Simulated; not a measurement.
# Pd4B4, a composed functional: a self-consistent calculation at fixed positions

Program: an electronic-structure code (development build), plane waves with its own PAW datasets. The cell is a known structure type with other elements put in, at an estimated volume. It was generated, and needn't be a real material.

## Input

Lengths are in Å, energies in eV and positions fractional. Keys for the starting density, mixing and convergence are left out.

```yaml
crystal:
  lattice:
    - [5.42456569, 0.0, 0.0]
    - [0.0, 4.95224874, 0.0]
    - [0.0, 0.0, 2.99045456]
  atoms:
    - { symbol: Pd, position: [0.19, 0.007, 0.25] }
    - { symbol: Pd, position: [0.81, 0.993, 0.75] }
    - { symbol: Pd, position: [0.69, 0.493, 0.75] }
    - { symbol: Pd, position: [0.31, 0.507, 0.25] }
    - { symbol: B, position: [0.57, 0.19, 0.25] }
    - { symbol: B, position: [0.43, 0.81, 0.75] }
    - { symbol: B, position: [0.07, 0.31, 0.75] }
    - { symbol: B, position: [0.93, 0.69, 0.25] }
kpoints:
  mp_grid: { grid: [4, 4, 6], shift: [0.5, 0.0, 0.5] }
magnetization:
  spin_polarized: false
scf:
  occupations: { method: gaussian, width: 0.2198 }
  lower_state_search: "off"
hamiltonian:
  pseudopotentials: { kind: paw }
  xc: { exchange: { rpw86: 0.66, pbe: 0.34 }, correlation: pbe }
basis:
  ecutwfc: 420
```

## Result

- Free energy: -28636.2901 eV per cell, -3579.5363 eV per atom (its zero depends on the PAW datasets)
- Energy extrapolated to zero smearing: -28636.2492 eV per cell
- Valence electrons: 84
- k-points at the start of the run: 18
- Spin: not polarised

Electrons near each atom are the smooth valence density's integral over a sphere (radii in Å: Pd 1.40, B 1.15). The spheres may overlap, only waves up to 11 Å⁻¹ are summed, and the values aren't ionic charges.

| Atom | Electrons |
|---|---|
| Pd 1 | 18.07 |
| Pd 2 | 18.07 |
| Pd 3 | 18.07 |
| Pd 4 | 18.07 |
| B 5 | 2.98 |
| B 6 | 2.98 |
| B 7 | 2.98 |
| B 8 | 2.98 |

Long-wave Fourier components of the smooth valence density, as its integral over the cell times exp(-iG·r), in electrons:

| h k l | d, Å | Re | Im |
|---|---|---|---|
| 1 1 0 | 3.657 | 17.2 | 0.00 |
| 1 -1 0 | 3.657 | 17.2 | 0.00 |
| 2 0 0 | 2.712 | -28.1 | 0.00 |
| 1 0 1 | 2.619 | -36.4 | 0.00 |
| 1 0 -1 | 2.619 | 36.4 | 0.00 |
| 0 2 0 | 2.476 | 35.9 | 0.00 |
| 2 1 0 | 2.379 | -3.42 | 0.00 |
| 2 -1 0 | 2.379 | 3.42 | 0.00 |
| 1 1 1 | 2.315 | 2.03 | 0.00 |
| 1 1 -1 | 2.315 | -2.03 | 0.00 |
| 1 -1 1 | 2.315 | -2.03 | 0.00 |
| 1 -1 -1 | 2.315 | 2.03 | 0.00 |
| 1 2 0 | 2.252 | -2.01 | 0.00 |
| 1 -2 0 | 2.252 | 2.01 | 0.00 |

This state isn't known to be the ground state.
